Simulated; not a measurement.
# In4As4Ca2, r2SCAN: a self-consistent calculation at fixed positions

Program: an electronic-structure code (development build), plane waves with its own PAW datasets. The cell is strained, with displaced atoms. It was generated, and needn't be a real material.

## Input

Lengths are in Å, energies in eV and positions fractional. Keys for the starting density, mixing and convergence are left out.

```yaml
crystal:
  lattice:
    - [4.274307, 0.003875, 0.004114]
    - [-2.133798, 3.700757, -0.001544]
    - [0.01758, 0.002531, 18.237833]
  atoms:
    - { symbol: In, position: [0.335399, 0.635721, 0.165403] }
    - { symbol: In, position: [0.646713, 0.36389, 0.661933] }
    - { symbol: In, position: [0.300785, 0.630361, 0.335215] }
    - { symbol: In, position: [0.680274, 0.306907, 0.837903] }
    - { symbol: As, position: [0.329353, 0.705039, 0.608417] }
    - { symbol: As, position: [0.637047, 0.322116, 0.103075] }
    - { symbol: As, position: [0.386812, 0.683263, 0.911134] }
    - { symbol: As, position: [0.653363, 0.286748, 0.393932] }
    - { symbol: Ca, position: [0.018396, 0.968644, 0.005911] }
    - { symbol: Ca, position: [0.007873, 0.925971, 0.498908] }
kpoints:
  mp_grid: { grid: [5, 5, 1], shift: [0.5, 0.0, 0.0] }
magnetization:
  spin_polarized: false
scf:
  occupations: { method: fermi_dirac, width: 0.0388 }
  lower_state_search: "off"
hamiltonian:
  pseudopotentials: { kind: paw }
  xc: r2scan
basis:
  ecutwfc: 500
```

## Result

- Free energy: -45555.5858 eV per cell, -4555.5586 eV per atom (its zero depends on the PAW datasets)
- Energy extrapolated to zero smearing: -45555.5837 eV per cell
- Valence electrons: 132
- k-points at the start of the run: 13
- Spin: not polarised

Electrons near each atom are the smooth valence density's integral over a sphere (radii in Å: In 1.40, As 1.40, Ca 1.40). The spheres may overlap, only waves up to 11 Å⁻¹ are summed, and the values aren't ionic charges.

| Atom | Electrons |
|---|---|
| In 1 | 11.40 |
| In 2 | 11.43 |
| In 3 | 11.42 |
| In 4 | 11.32 |
| As 5 | 14.20 |
| As 6 | 14.19 |
| As 7 | 14.13 |
| As 8 | 14.17 |
| Ca 9 | 8.41 |
| Ca 10 | 8.37 |

Long-wave Fourier components of the smooth valence density, as its integral over the cell times exp(-iG·r), in electrons:

| h k l | d, Å | Re | Im |
|---|---|---|---|
| 0 0 1 | 18.238 | 1.19 | -1.60 |
| 0 0 2 | 9.119 | 12.2 | -1.48 |
| 0 0 3 | 6.079 | 5.38 | 0.80 |
| 0 0 4 | 4.559 | -48.3 | 3.16 |
| 1 0 0 | 3.705 | -31.8 | -1.45 |
| 0 1 0 | 3.703 | -24.2 | 2.41 |
| 1 -1 0 | 3.699 | -27.0 | -4.04 |
| 0 0 5 | 3.648 | 0.23 | 2.05 |
| 1 0 1 | 3.632 | -9.12 | 0.29 |
| 1 0 -1 | 3.629 | 1.25 | 2.71 |
| 0 1 1 | 3.629 | -2.83 | 1.02 |
| 0 1 -1 | 3.628 | 0.28 | -3.99 |
| 1 -1 1 | 3.626 | 8.90 | 3.55 |
| 1 -1 -1 | 3.624 | 0.98 | 4.45 |

This state isn't known to be the ground state.
